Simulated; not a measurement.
# Sb4Li4Sn4, r2SCAN: a self-consistent calculation at fixed positions

Program: an electronic-structure code (development build), plane waves with its own PAW datasets. The cell is a known structure type with other elements put in, at an estimated volume. It was generated, and needn't be a real material.

## Input

Lengths are in Å, energies in eV and positions fractional. Keys for the starting density, mixing and convergence are left out.

```yaml
crystal:
  lattice:
    - [-5.414936, 0.0, 0.0]
    - [2.707468, 0.0, 9.445953]
    - [2.707468, 4.855903, 0.0]
  atoms:
    - { symbol: Sb, position: [0.54823, 0.09646, 0.25] }
    - { symbol: Sb, position: [0.70177, 0.40354, 0.25] }
    - { symbol: Sb, position: [0.45177, 0.90354, 0.75] }
    - { symbol: Sb, position: [0.29823, 0.59646, 0.75] }
    - { symbol: Li, position: [0.99921, 0.99842, 0.25] }
    - { symbol: Li, position: [0.25079, 0.50158, 0.25] }
    - { symbol: Li, position: [0.00079, 0.00158, 0.75] }
    - { symbol: Li, position: [0.74921, 0.49842, 0.75] }
    - { symbol: Sn, position: [0.2952, 0.25, 0.5904] }
    - { symbol: Sn, position: [0.9548, 0.25, 0.9096] }
    - { symbol: Sn, position: [0.7048, 0.75, 0.4096] }
    - { symbol: Sn, position: [0.0452, 0.75, 0.0904] }
kpoints:
  mp_grid: { grid: [4, 2, 4], shift: [0.0, 0.5, 0.0] }
magnetization:
  spin_polarized: false
scf:
  occupations: { method: fermi_dirac }
  lower_state_search: "off"
hamiltonian:
  pseudopotentials: { kind: paw }
  xc: r2scan
basis:
  ecutwfc: 500
```

## Result

- Free energy: -50972.1428 eV per cell, -4247.6786 eV per atom (its zero depends on the PAW datasets)
- Energy extrapolated to zero smearing: -50972.0537 eV per cell
- Valence electrons: 128
- k-points at the start of the run: 10
- Spin: not polarised

Electrons near each atom are the smooth valence density's integral over a sphere (radii in Å: Sb 1.40, Li 1.40, Sn 1.40). The spheres may overlap, only waves up to 11 Å⁻¹ are summed, and the values aren't ionic charges.

| Atom | Electrons |
|---|---|
| Sb 1 | 13.06 |
| Sb 2 | 13.06 |
| Sb 3 | 13.06 |
| Sb 4 | 13.06 |
| Li 5 | 2.90 |
| Li 6 | 2.90 |
| Li 7 | 2.90 |
| Li 8 | 2.90 |
| Sn 9 | 12.19 |
| Sn 10 | 12.19 |
| Sn 11 | 12.19 |
| Sn 12 | 12.19 |

Long-wave Fourier components of the smooth valence density, as its integral over the cell times exp(-iG·r), in electrons:

| h k l | d, Å | Re | Im |
|---|---|---|---|
| 0 2 0 | 4.723 | -17.6 | 0.00 |
| 1 0 0 | 4.588 | -9.86 | 0.00 |
| 1 0 -1 | 4.588 | -9.86 | 0.00 |
| 1 -1 0 | 4.588 | -9.85 | 0.00 |
| 1 -1 -1 | 4.588 | 9.85 | 0.00 |
| 0 1 1 | 4.319 | -3.14 | 0.00 |
| 0 1 -1 | 4.319 | 3.14 | 0.00 |
| 1 1 0 | 3.782 | -5.20 | 0.00 |
| 1 1 -1 | 3.782 | 5.20 | 0.00 |
| 1 -2 0 | 3.782 | -5.21 | 0.00 |
| 1 -2 -1 | 3.782 | -5.21 | 0.00 |
| 1 2 0 | 2.952 | -25.8 | 0.00 |
| 1 2 -1 | 2.952 | -25.8 | 0.00 |
| 1 -3 0 | 2.952 | -25.8 | 0.00 |

This state isn't known to be the ground state.
